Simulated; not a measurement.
# TmHg2IO4, a composed functional: a self-consistent calculation at fixed positions

Program: an electronic-structure code (development build), plane waves with its own PAW datasets. The cell is a known structure type with other elements put in, then strained and with its atoms displaced. It was generated, and needn't be a real material.

## Input

Lengths are in Å, energies in eV and positions fractional. Keys for the starting density, mixing and convergence are left out.

```yaml
crystal:
  lattice:
    - [3.874993, 0.055111, -0.003894]
    - [0.055111, 3.764545, -0.015506]
    - [-0.009236, -0.036776, 9.347959]
  atoms:
    - { symbol: Tm, position: [0.988421, 0.986784, 0.004062] }
    - { symbol: Hg, position: [0.485243, 0.523747, 0.707036] }
    - { symbol: Hg, position: [0.497897, 0.516153, 0.281898] }
    - { symbol: I, position: [0.042486, 0.976755, 0.49268] }
    - { symbol: O, position: [0.513045, 0.991518, 0.844352] }
    - { symbol: O, position: [0.956692, 0.479694, 0.852952] }
    - { symbol: O, position: [0.44656, 0.016538, 0.136538] }
    - { symbol: O, position: [0.995649, 0.502739, 0.155898] }
kpoints:
  mp_grid: { grid: [5, 5, 2], shift: [0.0, 0.0, 0.5] }
magnetization:
  spin_polarized: false
scf:
  occupations: { method: fermi_dirac }
  lower_state_search: standard
hamiltonian:
  pseudopotentials: { kind: paw }
  xc: { exchange: r2scan, correlation: pbe }
basis:
  ecutwfc: 500
```

## Result

- Free energy: -50370.5836 eV per cell, -6296.3229 eV per atom (its zero depends on the PAW datasets)
- Energy extrapolated to zero smearing: -50370.4308 eV per cell
- Valence electrons: 104
- k-points at the start of the run: 25
- Spin: not polarised

Electrons near each atom are the smooth valence density's integral over a sphere (radii in Å: Tm 1.40, Hg 1.40, I 1.40, O 0.95). The spheres may overlap, only waves up to 11 Å⁻¹ are summed, and the values aren't ionic charges.

| Atom | Electrons |
|---|---|
| Tm 1 | 20.80 |
| Hg 2 | 18.42 |
| Hg 3 | 18.44 |
| I 4 | 15.09 |
| O 5 | 5.54 |
| O 6 | 5.54 |
| O 7 | 5.60 |
| O 8 | 5.58 |

Long-wave Fourier components of the smooth valence density, as its integral over the cell times exp(-iG·r), in electrons:

| h k l | d, Å | Re | Im |
|---|---|---|---|
| 0 0 1 | 9.348 | 11.0 | -1.36 |
| 0 0 2 | 4.674 | -2.73 | -1.89 |
| 1 0 0 | 3.874 | 0.10 | -3.26 |
| 0 1 0 | 3.763 | 0.50 | 6.03 |
| 1 0 -1 | 3.581 | 13.9 | 6.23 |
| 1 0 1 | 3.576 | 10.8 | 3.26 |
| 0 1 -1 | 3.501 | 12.9 | -1.54 |
| 0 1 1 | 3.481 | 11.8 | -1.71 |
| 0 0 3 | 3.116 | 5.09 | -1.72 |
| 1 0 -2 | 2.985 | 49.7 | -2.33 |
| 1 0 2 | 2.980 | 43.5 | 1.02 |
| 0 1 -2 | 2.943 | 47.1 | -1.05 |
| 0 1 2 | 2.920 | 47.5 | 1.30 |
| 1 1 0 | 2.739 | 30.4 | -3.03 |

This state isn't known to be the ground state.
